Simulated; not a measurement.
# Ga4Co4Er4, PBE: a self-consistent calculation at fixed positions

Program: an electronic-structure code (development build), plane waves with its own PAW datasets. The cell is a known structure type with other elements put in, then strained and with its atoms displaced. It was generated, and needn't be a real material.

## Input

Lengths are in Å, energies in eV and positions fractional. Keys for the starting density, mixing and convergence are left out.

```yaml
crystal:
  lattice:
    - [6.738375, 0.014163, -0.014088]
    - [0.008966, 4.372275, 0.017168]
    - [-0.014771, 0.028433, 7.129085]
  atoms:
    - { symbol: Ga, position: [0.756165, 0.253198, 0.614401] }
    - { symbol: Ga, position: [0.779587, 0.730728, 0.117561] }
    - { symbol: Ga, position: [0.258157, 0.257883, 0.876253] }
    - { symbol: Ga, position: [0.303642, 0.753857, 0.396697] }
    - { symbol: Co, position: [0.195574, 0.250403, 0.580967] }
    - { symbol: Co, position: [0.386348, 0.779803, 0.104813] }
    - { symbol: Co, position: [0.650846, 0.246938, 0.933012] }
    - { symbol: Co, position: [0.848987, 0.741471, 0.405976] }
    - { symbol: Er, position: [0.014301, 0.24543, 0.164847] }
    - { symbol: Er, position: [0.439324, 0.753347, 0.702854] }
    - { symbol: Er, position: [0.517378, 0.274078, 0.340075] }
    - { symbol: Er, position: [0.974695, 0.726844, 0.83005] }
kpoints:
  mp_grid: { grid: [3, 4, 3], shift: [0.0, 0.0, 0.5] }
magnetization:
  spin_polarized: false
scf:
  occupations: { method: fermi_dirac }
  lower_state_search: "off"
hamiltonian:
  pseudopotentials: { kind: paw }
  xc: pbe
basis:
  ecutwfc: 420
```

## Result

- Free energy: -83979.0809 eV per cell, -6998.2567 eV per atom (its zero depends on the PAW datasets)
- Energy extrapolated to zero smearing: -83977.9523 eV per cell
- Valence electrons: 208
- k-points at the start of the run: 19
- Spin: not polarised

Electrons near each atom are the smooth valence density's integral over a sphere (radii in Å: Ga 1.40, Co 1.39, Er 1.40). The spheres may overlap, only waves up to 11 Å⁻¹ are summed, and the values aren't ionic charges.

| Atom | Electrons |
|---|---|
| Ga 1 | 12.21 |
| Ga 2 | 12.69 |
| Ga 3 | 12.50 |
| Ga 4 | 12.64 |
| Co 5 | 16.75 |
| Co 6 | 16.66 |
| Co 7 | 16.54 |
| Co 8 | 16.63 |
| Er 9 | 20.17 |
| Er 10 | 20.29 |
| Er 11 | 20.28 |
| Er 12 | 20.22 |

Long-wave Fourier components of the smooth valence density, as its integral over the cell times exp(-iG·r), in electrons:

| h k l | d, Å | Re | Im |
|---|---|---|---|
| 0 0 1 | 7.129 | 2.11 | -0.83 |
| 1 0 0 | 6.738 | -7.43 | -2.97 |
| 1 0 -1 | 4.907 | -0.56 | 6.36 |
| 1 0 1 | 4.887 | 16.4 | 8.21 |
| 0 1 0 | 4.372 | -3.98 | -0.31 |
| 0 1 1 | 3.740 | -0.63 | 0.94 |
| 0 1 -1 | 3.714 | 4.49 | 2.84 |
| 1 1 0 | 3.675 | -3.21 | -3.54 |
| 1 -1 0 | 3.661 | -1.97 | -4.45 |
| 0 0 2 | 3.564 | -6.53 | 2.80 |
| 2 0 0 | 3.369 | 3.69 | 25.7 |
| 1 1 1 | 3.272 | -5.29 | -4.51 |
| 1 -1 -1 | 3.268 | -8.24 | 8.12 |
| 1 1 -1 | 3.260 | 6.27 | -3.74 |

This state isn't known to be the ground state.
